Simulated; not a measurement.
# As4Li4O12, PBE: a self-consistent calculation at fixed positions

Program: an electronic-structure code (development build), plane waves with its own PAW datasets. The cell is a slab in vacuum. It was generated, and needn't be a real material.

## Input

Lengths are in Å, energies in eV and positions fractional. Keys for the starting density, mixing and convergence are left out.

```yaml
crystal:
  lattice:
    - [5.040123, 0.0, 0.0]
    - [-2.657866, 4.940163, 0.0]
    - [0.0, 0.0, 16.449595]
  atoms:
    - { symbol: As, position: [0.376796, 0.005371, 0.033343] }
    - { symbol: As, position: [0.761888, 0.727025, 0.259736] }
    - { symbol: As, position: [0.857705, 0.851979, 0.105861] }
    - { symbol: As, position: [0.224517, 0.633877, 0.340479] }
    - { symbol: Li, position: [0.522456, 0.227402, 0.213227] }
    - { symbol: Li, position: [0.936958, 0.983544, 0.456126] }
    - { symbol: Li, position: [0.150256, 0.475778, 0.148259] }
    - { symbol: Li, position: [0.537806, 0.215243, 0.390538] }
    - { symbol: O, position: [0.586412, 0.789045, 0.023416] }
    - { symbol: O, position: [0.009975, 0.520567, 0.249043] }
    - { symbol: O, position: [0.597232, 0.625759, 0.177816] }
    - { symbol: O, position: [0.997422, 0.3584, 0.407855] }
    - { symbol: O, position: [0.071316, 0.682486, 0.088074] }
    - { symbol: O, position: [0.46378, 0.480407, 0.309438] }
    - { symbol: O, position: [0.622897, 0.094577, 0.114963] }
    - { symbol: O, position: [0.046319, 0.852457, 0.338038] }
    - { symbol: O, position: [0.040282, 0.012476, 0.208291] }
    - { symbol: O, position: [0.457627, 0.805861, 0.433787] }
    - { symbol: O, position: [0.121297, 0.148452, 0.052016] }
    - { symbol: O, position: [0.570152, 0.989457, 0.287002] }
kpoints:
  mp_grid: { grid: [4, 4, 1], shift: [0.5, 0.5, 0.0] }
magnetization:
  spin_polarized: false
scf:
  occupations: { method: fermi_dirac }
  lower_state_search: "off"
hamiltonian:
  pseudopotentials: { kind: paw }
  xc: pbe
basis:
  ecutwfc: 420
```

## Result

- Free energy: -27043.3966 eV per cell, -1352.1698 eV per atom (its zero depends on the PAW datasets)
- Energy extrapolated to zero smearing: -27043.2444 eV per cell
- Valence electrons: 144
- k-points at the start of the run: 8
- Spin: not polarised

Electrons near each atom are the smooth valence density's integral over a sphere (radii in Å: As 1.40, Li 1.40, O 0.95). The spheres may overlap, only waves up to 11 Å⁻¹ are summed, and the values aren't ionic charges.

| Atom | Electrons |
|---|---|
| As 1 | 15.16 |
| As 2 | 17.28 |
| As 3 | 16.13 |
| As 4 | 15.88 |
| Li 5 | 3.52 |
| Li 6 | 2.56 |
| Li 7 | 3.97 |
| Li 8 | 2.81 |
| O 9 | 5.66 |
| O 10 | 5.77 |
| O 11 | 6.14 |
| O 12 | 5.61 |
| O 13 | 5.79 |
| O 14 | 5.89 |
| O 15 | 5.75 |
| O 16 | 5.81 |
| O 17 | 5.78 |
| O 18 | 5.52 |
| O 19 | 5.75 |
| O 20 | 5.54 |

Long-wave Fourier components of the smooth valence density, as the integral over the cell of the density times exp(-iG·r), in electrons:

| h k l | d, Å | Re | Im |
|---|---|---|---|
| 0 0 1 | 16.450 | 22.7 | -96.1 |
| 0 0 2 | 8.225 | -10.8 | -6.72 |
| 0 0 3 | 5.483 | 24.2 | -22.2 |
| 0 1 0 | 4.940 | 15.3 | 38.1 |
| 0 1 1 | 4.731 | 52.6 | 4.30 |
| 0 1 -1 | 4.731 | -4.41 | 2.97 |
| 1 -1 0 | 4.540 | 2.99 | 3.26 |
| 1 0 0 | 4.439 | 2.36 | 0.98 |
| 1 -1 1 | 4.376 | 12.0 | -18.8 |
| 1 -1 -1 | 4.376 | 9.19 | -5.48 |
| 1 0 1 | 4.285 | 2.97 | -0.66 |
| 1 0 -1 | 4.285 | -9.22 | 11.4 |
| 0 1 2 | 4.235 | 23.1 | -30.2 |
| 0 1 -2 | 4.235 | 23.3 | 8.89 |

This state isn't known to be the ground state.
